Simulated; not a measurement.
# GeBaAg2Se4, a composed functional: a self-consistent calculation at fixed positions

Program: an electronic-structure code (development build), plane waves with its own PAW datasets. The cell is strained, with displaced atoms. It was generated, and needn't be a real material.

## Input

Lengths are in Å, energies in eV and positions fractional. Keys for the starting density, mixing and convergence are left out.

```yaml
crystal:
  lattice:
    - [-3.512815, 3.478449, 4.044414]
    - [3.426985, -3.536583, 4.022173]
    - [3.642461, 3.662571, -4.095575]
  atoms:
    - { symbol: Ge, position: [0.479373, 0.537306, 0.978944] }
    - { symbol: Ba, position: [0.004544, 0.028305, 0.998072] }
    - { symbol: Ag, position: [0.740106, 0.237068, 0.511465] }
    - { symbol: Ag, position: [0.26286, 0.755415, 0.512159] }
    - { symbol: Se, position: [0.801089, 0.805563, 0.399769] }
    - { symbol: Se, position: [0.49614, 0.473543, 0.63885] }
    - { symbol: Se, position: [0.115289, 0.541206, 0.99023] }
    - { symbol: Se, position: [0.519009, 0.151302, 0.982225] }
kpoints:
  mp_grid: { grid: [2, 2, 2], shift: [0, 0, 0] }
magnetization:
  spin_polarized: false
scf:
  occupations: { method: methfessel_paxton, width: 0.2221 }
hamiltonian:
  pseudopotentials: { kind: paw }
  xc: { preset: r2scan0, exx: 0.212 }
basis:
  ecutwfc: 500
```

## Result

The hybrid ran on the mesh above. Its free energy and density were then corrected to a 4×4×4 mesh, by adding the change that an r2SCAN run showed between the two meshes.

- Free energy: -47389.8295 eV per cell, -5923.7287 eV per atom (its zero depends on the PAW datasets)
- Valence electrons: 126
- k-points at the start of the run: 8
- Spin: not polarised

Electrons near each atom are the smooth valence density's integral over a sphere (radii in Å: Ge 1.40, Ba 1.40, Ag 1.40, Se 1.40). The spheres may overlap, only waves up to 11 Å⁻¹ are summed, and the values aren't ionic charges.

| Atom | Electrons |
|---|---|
| Ge 1 | 13.32 |
| Ba 2 | 7.32 |
| Ag 3 | 18.07 |
| Ag 4 | 17.99 |
| Se 5 | 15.17 |
| Se 6 | 15.31 |
| Se 7 | 15.16 |
| Se 8 | 15.12 |

Long-wave Fourier components of the smooth valence density, as the integral over the cell of the density times exp(-iG·r), in electrons:

| h k l | d, Å | Re | Im |
|---|---|---|---|
| 0 1 -1 | 5.382 | -17.5 | -0.81 |
| 1 0 -1 | 5.369 | -9.52 | -4.02 |
| 1 0 0 | 5.308 | -20.6 | 3.61 |
| 0 1 0 | 5.261 | -17.6 | 4.67 |
| 0 0 1 | 5.113 | -6.75 | 8.94 |
| 1 -1 0 | 4.934 | -9.29 | 0.63 |
| 1 1 -1 | 4.032 | -27.9 | -6.85 |
| 1 -1 1 | 3.568 | 7.47 | 0.43 |
| 1 -1 -1 | 3.532 | 4.22 | 1.00 |
| 1 1 -2 | 3.205 | 30.7 | 42.2 |
| 2 0 -1 | 3.130 | 46.9 | -32.3 |
| 1 1 0 | 3.129 | 29.8 | 26.8 |
| 0 2 -1 | 3.115 | 40.3 | -41.1 |
| 0 1 -2 | 3.023 | 5.11 | -12.8 |

This state isn't known to be the ground state.
